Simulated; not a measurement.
# Pb3Ce, PBE: a self-consistent calculation at fixed positions

Program: an electronic-structure code (development build), plane waves with its own PAW datasets. The cell is strained, with displaced atoms. It was generated, and needn't be a real material.

## Input

Lengths are in Å, energies in eV and positions fractional. Keys for the starting density, mixing and convergence are left out.

```yaml
crystal:
  lattice:
    - [4.80101, 0.078158, 0.131586]
    - [0.078158, 5.211705, 0.060942]
    - [0.131586, 0.060942, 4.889311]
  atoms:
    - { symbol: Pb, position: [0.989397, 0.503558, 0.525854] }
    - { symbol: Pb, position: [0.505811, 0.025362, 0.483307] }
    - { symbol: Pb, position: [0.511203, 0.50152, 0.002823] }
    - { symbol: Ce, position: [0.01306, 0.002045, 0.987683] }
kpoints:
  mp_grid: { grid: [4, 4, 4], shift: [0.5, 0.5, 0.5] }
magnetization:
  spin_polarized: false
scf:
  occupations: { method: fermi_dirac }
  lower_state_search: "off"
hamiltonian:
  pseudopotentials: { kind: paw }
  xc: pbe
basis:
  ecutwfc: 420
```

## Result

- Free energy: -42296.1921 eV per cell, -10574.0480 eV per atom (its zero depends on the PAW datasets)
- Energy extrapolated to zero smearing: -42296.0563 eV per cell
- Valence electrons: 54
- k-points at the start of the run: 32
- Spin: not polarised

Electrons near each atom are the smooth valence density's integral over a sphere (radii in Å: Pb 1.40, Ce 1.40). The spheres may overlap, only waves up to 11 Å⁻¹ are summed, and the values aren't ionic charges.

| Atom | Electrons |
|---|---|
| Pb 1 | 12.03 |
| Pb 2 | 12.05 |
| Pb 3 | 12.03 |
| Ce 4 | 9.30 |

Long-wave Fourier components of the smooth valence density, as its integral over the cell times exp(-iG·r), in electrons:

| h k l | d, Å | Re | Im |
|---|---|---|---|
| 0 1 0 | 5.209 | -2.79 | -1.51 |
| 0 0 1 | 4.883 | -2.57 | 1.05 |
| 1 0 0 | 4.794 | -2.78 | 1.19 |
| 0 1 1 | 3.604 | -3.10 | -0.51 |
| 1 1 0 | 3.582 | -2.83 | 0.06 |
| 0 1 -1 | 3.522 | -2.81 | 2.88 |
| 1 0 1 | 3.517 | -2.90 | 2.17 |
| 1 -1 0 | 3.475 | -2.94 | -2.71 |
| 1 0 -1 | 3.333 | -2.98 | -3.45 |
| 1 1 1 | 2.968 | 26.5 | -2.34 |
| 1 -1 1 | 2.864 | 25.2 | 0.57 |
| 1 1 -1 | 2.814 | 24.3 | -1.76 |
| 1 -1 -1 | 2.800 | 24.4 | 0.96 |
| 0 2 0 | 2.604 | 22.1 | -2.51 |

This state isn't known to be the ground state.
